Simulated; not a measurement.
# AgCd2Au, a composed functional: a self-consistent calculation at fixed positions

Program: an electronic-structure code (development build), plane waves with its own PAW datasets. The cell matches entry 2310024 of the Crystallography Open Database, at 1.049 times its volume per atom.

## Input

Lengths are in Å, energies in eV and positions fractional. Keys for the starting density, mixing and convergence are left out.

```yaml
crystal:
  lattice:
    - [0.0, 3.376731, 3.376731]
    - [3.376731, 0.0, 3.376731]
    - [3.376731, 3.376731, 0.0]
  atoms:
    - { symbol: Ag, position: [0.0, 0.0, 0.0] }
    - { symbol: Cd, position: [0.25, 0.25, 0.25] }
    - { symbol: Cd, position: [0.75, 0.75, 0.75] }
    - { symbol: Au, position: [0.5, 0.5, 0.5] }
kpoints:
  mp_grid: { grid: [5, 5, 5], shift: [0.0, 0.0, 0.0] }
magnetization:
  spin_polarized: false
scf:
  occupations: { method: gaussian, width: 0.1632 }
  lower_state_search: "off"
hamiltonian:
  pseudopotentials: { kind: paw }
  xc:
    exchange: { pbe: { weight: 1.0, kappa: 1.067, mu: 0.1128 } }
    correlation: pbe
basis:
  ecutwfc: 420
```

## Result

- Free energy: -36815.1225 eV per cell, -9203.7806 eV per atom (its zero depends on the PAW datasets)
- Energy extrapolated to zero smearing: -36815.1114 eV per cell
- Valence electrons: 78
- k-points at the start of the run: 10
- Spin: not polarised

Electrons near each atom are the smooth valence density's integral over a sphere (radii in Å: Ag 1.40, Cd 1.40, Au 1.40). The spheres may overlap, only waves up to 11 Å⁻¹ are summed, and the values aren't ionic charges.

| Atom | Electrons |
|---|---|
| Ag 1 | 18.01 |
| Cd 2 | 18.74 |
| Cd 3 | 18.74 |
| Au 4 | 17.78 |

Long-wave Fourier components of the smooth valence density, as the integral over the cell of the density times exp(-iG·r), in electrons:

| h k l | d, Å | Re | Im |
|---|---|---|---|
| 0 1 0 | 3.899 | 0.60 | 0.00 |
| 1 0 0 | 3.899 | 0.60 | 0.00 |
| 1 1 1 | 3.899 | 0.60 | 0.00 |
| 0 0 1 | 3.899 | 0.60 | 0.00 |
| 0 1 1 | 3.377 | -2.40 | 0.00 |
| 1 0 1 | 3.377 | -2.40 | 0.00 |
| 1 1 0 | 3.377 | -2.40 | 0.00 |
| 1 2 1 | 2.388 | 41.7 | 0.00 |
| 2 1 1 | 2.388 | 41.7 | 0.00 |
| 0 1 -1 | 2.388 | 41.7 | 0.00 |
| 1 0 -1 | 2.388 | 41.7 | 0.00 |
| 1 1 2 | 2.388 | 41.7 | 0.00 |
| 1 -1 0 | 2.388 | 41.7 | 0.00 |
| 0 2 1 | 2.036 | 1.32 | 0.00 |

This state isn't known to be the ground state.
